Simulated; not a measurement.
# Sn4Rh2, PBE with spin-orbit coupling: a self-consistent calculation at fixed positions

Program: an electronic-structure code (development build), plane waves with its own PAW datasets. The cell is strained, with displaced atoms. It was generated, and needn't be a real material.

## Input

Lengths are in Å, energies in eV and positions fractional. Keys for the starting density, mixing and convergence are left out.

```yaml
crystal:
  lattice:
    - [-3.208519, 3.258442, 2.912301]
    - [3.22416, -3.283899, 2.958877]
    - [3.218275, 3.293655, -2.941151]
  atoms:
    - { symbol: Sn, position: [0.681733, 0.180417, 0.843254] }
    - { symbol: Sn, position: [0.098061, 0.335586, 0.500349] }
    - { symbol: Sn, position: [0.29807, 0.817883, 0.220908] }
    - { symbol: Sn, position: [0.86067, 0.642659, 0.473172] }
    - { symbol: Rh, position: [0.23217, 0.253249, 0.006291], spin: 1, spin_axis: [0.58899, 0.60279, -0.53827] }
    - { symbol: Rh, position: [0.726841, 0.769023, 0.033077], spin: 1, spin_axis: [0.58899, 0.60279, -0.53827] }
kpoints:
  mp_grid: { grid: [4, 4, 4], shift: [0.0, 0.0, 0.5] }
magnetization:
  noncollinear: true
  spin_orbit: true
scf:
  occupations: { method: cold, width: 0.0131 }
hamiltonian:
  pseudopotentials: { kind: paw_fr }
  xc: pbe
basis:
  ecutwfc: 420
```

## Result

- Free energy: -36915.6620 eV per cell, -6152.6103 eV per atom (its zero depends on the PAW datasets)
- Energy extrapolated to zero smearing: -36915.6620 eV per cell
- Valence electrons: 90
- k-points at the start of the run: 64
- Spin: spinor wavefunctions, with every site's spin moment under 0.01 μB

Electrons near each atom are the smooth valence density's integral over a sphere (radii in Å: Sn 1.40, Rh 1.40). The spheres may overlap, only waves up to 11 Å⁻¹ are summed, and the values aren't ionic charges.

| Atom | Electrons |
|---|---|
| Sn 1 | 12.29 |
| Sn 2 | 12.36 |
| Sn 3 | 12.27 |
| Sn 4 | 12.37 |
| Rh 5 | 16.21 |
| Rh 6 | 16.24 |

Long-wave Fourier components of the smooth valence density, as the integral over the cell of the density times exp(-iG·r), in electrons:

| h k l | d, Å | Re | Im |
|---|---|---|---|
| 0 0 1 | 4.601 | 13.9 | -6.80 |
| 1 -1 0 | 4.587 | 8.66 | 4.41 |
| 0 1 -1 | 4.391 | -4.58 | -3.16 |
| 1 0 0 | 4.354 | 7.32 | 1.45 |
| 0 1 0 | 4.351 | -1.77 | -0.86 |
| 1 0 -1 | 4.328 | -4.36 | 2.55 |
| 1 -1 1 | 3.276 | 11.6 | 2.25 |
| 1 -1 -1 | 3.221 | 15.2 | 5.80 |
| 1 1 -1 | 2.936 | 8.66 | 1.87 |
| 0 1 -2 | 2.623 | -20.5 | -5.13 |
| 1 -2 1 | 2.623 | 22.8 | -0.27 |
| 1 0 1 | 2.612 | -22.2 | -0.06 |
| 2 -1 0 | 2.601 | 13.5 | 2.12 |
| 1 -2 0 | 2.600 | -17.4 | 0.30 |

This state isn't known to be the ground state.
